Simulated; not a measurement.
# CuFeC2, PBE: a self-consistent calculation at fixed positions

Program: an electronic-structure code (development build), plane waves with its own PAW datasets. The cell is a known structure type with other elements put in, then strained and with its atoms displaced. It was generated, and needn't be a real material.

## Input

Lengths are in Å, energies in eV and positions fractional. Keys for the starting density, mixing and convergence are left out.

```yaml
crystal:
  lattice:
    - [0.734641, -2.820044, 0.014384]
    - [0.003331, 1.520877, -2.520619]
    - [5.024178, 2.837339, -0.0116]
  atoms:
    - { symbol: Cu, position: [0.994243, 0.989381, 0.999372] }
    - { symbol: Fe, position: [0.503655, 0.520734, 0.502806] }
    - { symbol: C, position: [0.116532, 0.865952, 0.325753] }
    - { symbol: C, position: [0.862537, 0.092781, 0.660125] }
kpoints:
  mp_grid: { grid: [7, 7, 3], shift: [0.0, 0.5, 0.5] }
magnetization:
  spin_polarized: false
scf:
  occupations: { method: fermi_dirac }
  lower_state_search: "off"
hamiltonian:
  pseudopotentials: { kind: paw }
  xc: pbe
basis:
  ecutwfc: 420
```

## Result

- Free energy: -11602.2626 eV per cell, -2900.5656 eV per atom (its zero depends on the PAW datasets)
- Energy extrapolated to zero smearing: -11602.2123 eV per cell
- Valence electrons: 43
- k-points at the start of the run: 74
- Spin: not polarised

Electrons near each atom are the smooth valence density's integral over a sphere (radii in Å: Cu 1.40, Fe 1.40, C 1.06). The spheres may overlap, only waves up to 11 Å⁻¹ are summed, and the values aren't ionic charges.

| Atom | Electrons |
|---|---|
| Cu 1 | 18.99 |
| Fe 2 | 17.28 |
| C 3 | 3.91 |
| C 4 | 3.95 |

Long-wave Fourier components of the smooth valence density, as its integral over the cell times exp(-iG·r), in electrons:

| h k l | d, Å | Re | Im |
|---|---|---|---|
| 0 0 1 | 5.512 | -0.30 | 0.16 |
| 0 0 2 | 2.756 | 22.5 | -0.50 |
| 0 1 0 | 2.513 | 5.87 | 2.64 |
| 1 -1 -1 | 2.511 | 6.17 | -2.12 |
| 1 0 0 | 2.488 | 5.57 | 0.90 |
| 0 1 1 | 2.431 | 23.4 | -0.48 |
| 1 -1 0 | 2.426 | 23.0 | 0.70 |
| 1 0 -1 | 2.409 | 23.7 | 0.37 |
| 1 -1 -2 | 2.166 | 18.5 | 1.25 |
| 0 1 -1 | 2.165 | 18.3 | -0.53 |
| 1 0 1 | 2.148 | 18.2 | -0.20 |
| 0 1 2 | 2.017 | 0.88 | 1.73 |
| 1 -1 1 | 2.012 | 0.94 | -1.05 |
| 1 0 -2 | 2.005 | 0.71 | 0.30 |

This state isn't known to be the ground state.
